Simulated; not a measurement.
# GdS2Sm, a composed functional: a self-consistent calculation at fixed positions

Program: an electronic-structure code (development build), plane waves with its own PAW datasets. The cell is a known structure type with other elements put in, at an estimated volume. It was generated, and needn't be a real material.

## Input

Lengths are in Å, energies in eV and positions fractional. Keys for the starting density, mixing and convergence are left out.

```yaml
crystal:
  lattice:
    - [4.120789, 0.0, 0.0]
    - [-2.060395, 3.568712, 0.0]
    - [0.0, -2.379138, 6.821162]
  atoms:
    - { symbol: Gd, position: [0.0, 0.0, 0.0] }
    - { symbol: S, position: [0.259, 0.518, 0.777] }
    - { symbol: S, position: [0.741, 0.482, 0.223] }
    - { symbol: Sm, position: [0.5, 0.0, 0.5] }
kpoints:
  mp_grid: { grid: [5, 5, 3], shift: [0.0, 0.5, 0.5] }
magnetization:
  spin_polarized: false
scf:
  occupations: { method: fermi_dirac, width: 0.0431 }
  lower_state_search: "off"
hamiltonian:
  pseudopotentials: { kind: paw }
  xc: { exchange: { rpbe: 0.3, pbe: 0.7 }, correlation: lda }
basis:
  ecutwfc: 420
```

## Result

- Free energy: -19565.3946 eV per cell, -4891.3486 eV per atom (its zero depends on the PAW datasets)
- Energy extrapolated to zero smearing: -19565.3584 eV per cell
- Valence electrons: 46
- k-points at the start of the run: 24
- Spin: not polarised

Electrons near each atom are the smooth valence density's integral over a sphere (radii in Å: Gd 1.40, S 1.32, Sm 1.40). The spheres may overlap, only waves up to 11 Å⁻¹ are summed, and the values aren't ionic charges.

| Atom | Electrons |
|---|---|
| Gd 1 | 15.91 |
| S 2 | 5.47 |
| S 3 | 5.47 |
| Sm 4 | 13.69 |

Long-wave Fourier components of the smooth valence density, as its integral over the cell times exp(-iG·r), in electrons:

| h k l | d, Å | Re | Im |
|---|---|---|---|
| 0 0 1 | 6.821 | 3.80 | 0.00 |
| 1 0 0 | 3.516 | 1.56 | 0.00 |
| 1 -1 0 | 3.516 | 1.56 | 0.00 |
| 0 1 -1 | 3.516 | 1.56 | 0.00 |
| 0 0 2 | 3.411 | 15.2 | 0.00 |
| 1 0 -1 | 3.370 | 14.8 | 0.00 |
| 1 -1 1 | 3.370 | 14.8 | 0.00 |
| 0 1 0 | 3.370 | 14.8 | 0.00 |
| 1 0 1 | 2.927 | 24.1 | 0.00 |
| 0 1 -2 | 2.927 | 24.1 | 0.00 |
| 1 -1 -1 | 2.927 | 24.1 | 0.00 |
| 1 -1 2 | 2.690 | 0.55 | 0.00 |
| 0 1 1 | 2.690 | 0.55 | 0.00 |
| 1 0 -2 | 2.690 | 0.55 | 0.00 |

A later search on this cell and these settings reached a state 29 meV per atom lower, so the state above isn't the ground state.
